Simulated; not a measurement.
# CaAl2Si4Ir2Lu2, r2SCAN: a self-consistent calculation at fixed positions

Program: an electronic-structure code (development build), plane waves with its own PAW datasets. The cell is a stack of two films. It was generated, and needn't be a real material.

## Input

Lengths are in Å, energies in eV and positions fractional. Keys for the starting density, mixing and convergence are left out.

```yaml
crystal:
  lattice:
    - [4.061721, 0.001865, -0.04387]
    - [2.032472, 3.545611, -0.023893]
    - [-0.157949, -0.00814, 14.707057]
  atoms:
    - { symbol: Ca, position: [0.762946, 0.308002, 0.400612] }
    - { symbol: Al, position: [0.060305, 0.635834, 0.244195] }
    - { symbol: Al, position: [0.38631, 0.994104, 0.120638] }
    - { symbol: Si, position: [0.153432, 0.580426, 0.057666] }
    - { symbol: Si, position: [0.439566, 0.987992, 0.280288] }
    - { symbol: Si, position: [0.49953, 0.139806, 0.933616] }
    - { symbol: Si, position: [0.930118, 0.40548, 0.688331] }
    - { symbol: Ir, position: [0.535104, 0.182277, 0.687922] }
    - { symbol: Ir, position: [0.950536, 0.394046, 0.923232] }
    - { symbol: Lu, position: [0.202368, 0.786569, 0.58437] }
    - { symbol: Lu, position: [0.1856, 0.818588, 0.811064] }
kpoints:
  mp_grid: { grid: [5, 5, 2], shift: [0.5, 0.5, 0.0] }
magnetization:
  spin_polarized: false
scf:
  occupations: { method: fermi_dirac, width: 0.1144 }
  lower_state_search: "off"
hamiltonian:
  pseudopotentials: { kind: paw }
  xc: r2scan
basis:
  ecutwfc: 500
```

## Result

- Free energy: -58844.3528 eV per cell, -5349.4866 eV per atom (its zero depends on the PAW datasets)
- Energy extrapolated to zero smearing: -58844.2242 eV per cell
- Valence electrons: 116
- k-points at the start of the run: 26
- Spin: not polarised

Electrons near each atom are the smooth valence density's integral over a sphere (radii in Å: Ca 1.40, Al 1.40, Si 1.40, Ir 1.40, Lu 1.40). The spheres may overlap, only waves up to 11 Å⁻¹ are summed, and the values aren't ionic charges.

| Atom | Electrons |
|---|---|
| Ca 1 | 8.47 |
| Al 2 | 2.30 |
| Al 3 | 2.34 |
| Si 4 | 3.63 |
| Si 5 | 3.73 |
| Si 6 | 4.62 |
| Si 7 | 4.37 |
| Ir 8 | 16.60 |
| Ir 9 | 16.65 |
| Lu 10 | 23.05 |
| Lu 11 | 23.11 |

Long-wave Fourier components of the smooth valence density, as its integral over the cell times exp(-iG·r), in electrons:

| h k l | d, Å | Re | Im |
|---|---|---|---|
| 0 0 1 | 14.704 | -4.38 | 47.8 |
| 0 0 2 | 7.352 | -7.73 | 2.75 |
| 0 0 3 | 4.902 | 2.29 | 15.2 |
| 0 0 4 | 3.676 | -17.5 | -7.99 |
| 0 1 0 | 3.545 | 5.79 | 11.0 |
| 1 1 0 | 3.525 | 29.8 | 0.78 |
| 1 0 0 | 3.522 | 12.5 | -25.1 |
| 0 1 -1 | 3.447 | 4.74 | -15.8 |
| 0 1 1 | 3.445 | -21.2 | 1.99 |
| 1 1 -1 | 3.443 | -12.4 | -28.3 |
| 1 0 -1 | 3.440 | -12.0 | -1.42 |
| 1 1 1 | 3.413 | -25.6 | 10.2 |
| 1 0 1 | 3.412 | 32.3 | 9.73 |
| 1 1 -2 | 3.203 | -20.9 | -8.37 |

This state isn't known to be the ground state.
